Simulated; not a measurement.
# Nd2Ni2Ge2H2, PBE +U: a self-consistent calculation at fixed positions

Program: an electronic-structure code (development build), plane waves with its own PAW datasets. The cell is a known structure type with other elements put in, at an estimated volume. It was generated, and needn't be a real material.

## Input

Lengths are in Å, energies in eV and positions fractional. Keys for the starting density, mixing and convergence are left out.

```yaml
crystal:
  lattice:
    - [4.05153006, 0.0, 0.0]
    - [0.0, 4.05153006, 0.0]
    - [0.0, 0.0, 7.86060736]
  atoms:
    - { symbol: Nd, position: [0.25, 0.25, 0.15473], spin: 3.0 }
    - { symbol: Nd, position: [0.75, 0.75, 0.84527], spin: 3.0 }
    - { symbol: Ni, position: [0.75, 0.25, 0.5], spin: 2.0 }
    - { symbol: Ni, position: [0.25, 0.75, 0.5], spin: 2.0 }
    - { symbol: Ge, position: [0.25, 0.25, 0.65441] }
    - { symbol: Ge, position: [0.75, 0.75, 0.34559] }
    - { symbol: H, position: [0.75, 0.25, 0.0] }
    - { symbol: H, position: [0.25, 0.75, 0.0] }
kpoints:
  mp_grid: { grid: [5, 5, 3], shift: [0.0, 0.0, 0.0] }
magnetization:
  spin_polarized: true
scf:
  occupations: { method: fermi_dirac }
hamiltonian:
  pseudopotentials: { kind: paw }
  xc: pbe
  hubbard:
    projectors: atomic
    sites:
      - { species: Nd, l: f, u_eff: 3.22 }
      - { species: Ni, l: d, u_eff: 4.8 }
basis:
  ecutwfc: 420
```

## Result

- Free energy: -34963.7524 eV per cell, -4370.4690 eV per atom (its zero depends on the PAW datasets)
- Energy extrapolated to zero smearing: -34963.6719 eV per cell
- Valence electrons: 94
- k-points at the start of the run: 38 (the crystal's symmetry wasn't imposed)
- Spin: collinear
- Total spin moment of the cell: about 6.5 μB

Electrons near each atom are the smooth valence density's integral over a sphere (radii in Å: Nd 1.40, Ni 1.38, Ge 1.40, H 0.66). The spheres may overlap, only waves up to 11 Å⁻¹ are summed, and the values aren't ionic charges. The spin moments are the program's own, from other spheres that don't overlap.

| Atom | Electrons | Spin moment, μB |
|---|---|---|
| Nd 1 | 11.44 | 2.97 |
| Nd 2 | 11.44 | 2.97 |
| Ni 3 | 17.84 | 0.01 |
| Ni 4 | 17.84 | 0.01 |
| Ge 5 | 13.13 | -0.01 |
| Ge 6 | 13.13 | -0.01 |
| H 7 | 0.68 | 0.00 |
| H 8 | 0.68 | 0.00 |

Long-wave Fourier components of the smooth valence density, as its integral over the cell times exp(-iG·r), in electrons:

| h k l | d, Å | Re | Im |
|---|---|---|---|
| 0 0 1 | 7.861 | -33.6 | 0.00 |
| 0 0 2 | 3.930 | 17.8 | 0.00 |
| 0 1 1 | 3.601 | 4.43 | 0.00 |
| 0 1 -1 | 3.601 | -4.43 | 0.00 |
| 1 0 1 | 3.601 | 4.43 | 0.00 |
| 1 0 -1 | 3.601 | -4.43 | 0.00 |
| 1 1 0 | 2.865 | -2.81 | 0.00 |
| 1 -1 0 | 2.865 | 2.81 | 0.00 |
| 0 1 2 | 2.821 | -28.5 | 0.00 |
| 0 1 -2 | 2.821 | 28.5 | 0.00 |
| 1 0 2 | 2.821 | -28.5 | 0.00 |
| 1 0 -2 | 2.821 | 28.5 | 0.00 |
| 1 1 1 | 2.692 | -20.7 | 0.00 |
| 1 1 -1 | 2.692 | -20.7 | 0.00 |

This state isn't known to be the ground state. An open f shell has many self-consistent states, and a run often ends in a higher one.
